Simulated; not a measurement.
# Nb4O5K, PBE: a self-consistent calculation at fixed positions

Program: an electronic-structure code (development build), plane waves with its own PAW datasets. The cell is a crystal's, with a point defect. It was generated, and needn't be a real material.

## Input

Lengths are in Å, energies in eV and positions fractional. Keys for the starting density, mixing and convergence are left out.

```yaml
crystal:
  lattice:
    - [4.101253, -0.082177, -0.018667]
    - [-0.082177, 4.095763, -0.043065]
    - [-0.037635, -0.086825, 8.643514]
  atoms:
    - { symbol: Nb, position: [0.51052, 0.997434, 0.004419] }
    - { symbol: Nb, position: [0.993485, 0.495425, 0.001942] }
    - { symbol: Nb, position: [0.490158, 0.499678, 0.237987] }
    - { symbol: Nb, position: [0.502394, 0.498381, 0.758212] }
    - { symbol: O, position: [0.503045, 0.505775, 0.50278] }
    - { symbol: O, position: [0.00985, 0.493717, 0.255776] }
    - { symbol: O, position: [0.507201, 0.005092, 0.255112] }
    - { symbol: O, position: [0.996568, 0.489497, 0.748794] }
    - { symbol: O, position: [0.509844, 0.990469, 0.739386] }
    - { symbol: K, position: [0.006792, 0.006027, 0.504498] }
kpoints:
  mp_grid: { grid: [5, 5, 2], shift: [0.5, 0.0, 0.0] }
magnetization:
  spin_polarized: false
scf:
  occupations: { method: fermi_dirac }
  lower_state_search: "off"
hamiltonian:
  pseudopotentials: { kind: paw }
  xc: pbe
basis:
  ecutwfc: 420
```

## Result

- Free energy: -22589.9849 eV per cell, -2258.9985 eV per atom (its zero depends on the PAW datasets)
- Energy extrapolated to zero smearing: -22589.9158 eV per cell
- Valence electrons: 91
- k-points at the start of the run: 26
- Spin: not polarised

Electrons near each atom are the smooth valence density's integral over a sphere (radii in Å: Nb 1.40, O 0.95, K 1.40). The spheres may overlap, only waves up to 11 Å⁻¹ are summed, and the values aren't ionic charges.

| Atom | Electrons |
|---|---|
| Nb 1 | 11.50 |
| Nb 2 | 11.52 |
| Nb 3 | 11.65 |
| Nb 4 | 11.60 |
| O 5 | 5.55 |
| O 6 | 5.72 |
| O 7 | 5.72 |
| O 8 | 5.72 |
| O 9 | 5.70 |
| K 10 | 7.87 |

Long-wave Fourier components of the smooth valence density, as its integral over the cell times exp(-iG·r), in electrons:

| h k l | d, Å | Re | Im |
|---|---|---|---|
| 0 0 1 | 8.642 | 10.3 | -0.13 |
| 0 0 2 | 4.321 | -8.21 | -1.82 |
| 1 0 0 | 4.099 | -16.5 | 0.73 |
| 0 1 0 | 4.093 | -16.5 | -0.67 |
| 0 1 -1 | 3.729 | -2.17 | -0.02 |
| 1 0 -1 | 3.717 | -0.74 | 0.79 |
| 1 0 1 | 3.690 | -2.96 | 1.23 |
| 0 1 1 | 3.669 | -2.68 | -0.12 |
| 0 1 -2 | 3.003 | 13.5 | 0.87 |
| 1 0 -2 | 2.988 | 13.5 | -0.36 |
| 1 0 2 | 2.960 | 13.3 | 1.60 |
| 1 -1 0 | 2.956 | -8.12 | 1.99 |
| 0 1 2 | 2.941 | 13.3 | -0.25 |
| 0 0 3 | 2.881 | 3.24 | -0.22 |

This state isn't known to be the ground state.
